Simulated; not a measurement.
# Pt3Ti3Ge3, a composed functional: a self-consistent calculation at fixed positions

Program: an electronic-structure code (development build), plane waves with its own PAW datasets. The cell is a known structure type with other elements put in, at an estimated volume. It was generated, and needn't be a real material.

## Input

Lengths are in Å, energies in eV and positions fractional. Keys for the starting density, mixing and convergence are left out.

```yaml
crystal:
  lattice:
    - [6.707307, 0.0, 0.0]
    - [-3.353654, 5.808703, 0.0]
    - [0.0, 0.0, 3.758245]
  atoms:
    - { symbol: Pt, position: [0.2585, 0.0, 0.5] }
    - { symbol: Pt, position: [0.7415, 0.7415, 0.5] }
    - { symbol: Pt, position: [0.0, 0.2585, 0.5] }
    - { symbol: Ti, position: [0.5863, 0.0, 0.0] }
    - { symbol: Ti, position: [0.4137, 0.4137, 0.0] }
    - { symbol: Ti, position: [0.0, 0.5863, 0.0] }
    - { symbol: Ge, position: [0.33333, 0.66667, 0.5] }
    - { symbol: Ge, position: [0.66667, 0.33333, 0.5] }
    - { symbol: Ge, position: [0.0, 0.0, 0.0] }
kpoints:
  mp_grid: { grid: [3, 3, 5], shift: [0.0, 0.0, 0.0] }
magnetization:
  spin_polarized: false
scf:
  occupations: { method: tetrahedron }
  lower_state_search: "off"
hamiltonian:
  pseudopotentials: { kind: paw }
  xc:
    exchange: { pbe: { weight: 1.0, kappa: 1.075, mu: 0.2438 } }
    correlation: pbe
basis:
  ecutwfc: 420
```

## Result

- Free energy: -58170.7048 eV per cell, -6463.4116 eV per atom (its zero depends on the PAW datasets)
- Valence electrons: 132
- k-points at the start of the run: 9
- Spin: not polarised

Electrons near each atom are the smooth valence density's integral over a sphere (radii in Å: Pt 1.40, Ti 1.40, Ge 1.40). The spheres may overlap, only waves up to 11 Å⁻¹ are summed, and the values aren't ionic charges.

| Atom | Electrons |
|---|---|
| Pt 1 | 17.17 |
| Pt 2 | 17.17 |
| Pt 3 | 17.17 |
| Ti 4 | 10.72 |
| Ti 5 | 10.72 |
| Ti 6 | 10.72 |
| Ge 7 | 13.41 |
| Ge 8 | 13.41 |
| Ge 9 | 13.50 |

Long-wave Fourier components of the smooth valence density, as the integral over the cell of the density times exp(-iG·r), in electrons:

| h k l | d, Å | Re | Im |
|---|---|---|---|
| 0 1 0 | 5.809 | 6.58 | 0.00 |
| 1 0 0 | 5.809 | 6.58 | 0.00 |
| 1 -1 0 | 5.809 | 6.58 | 0.00 |
| 0 0 1 | 3.758 | -24.0 | 0.00 |
| 1 1 0 | 3.354 | 7.81 | -10.1 |
| 1 -2 0 | 3.354 | 7.81 | -10.1 |
| 2 -1 0 | 3.354 | 7.81 | 10.1 |
| 0 1 1 | 3.155 | 4.39 | 0.00 |
| 0 1 -1 | 3.155 | 4.39 | 0.00 |
| 1 -1 1 | 3.155 | 4.39 | 0.00 |
| 1 -1 -1 | 3.155 | 4.39 | 0.00 |
| 1 0 1 | 3.155 | 4.39 | 0.00 |
| 1 0 -1 | 3.155 | 4.39 | 0.00 |
| 0 2 0 | 2.904 | 3.14 | 0.00 |

This state isn't known to be the ground state.
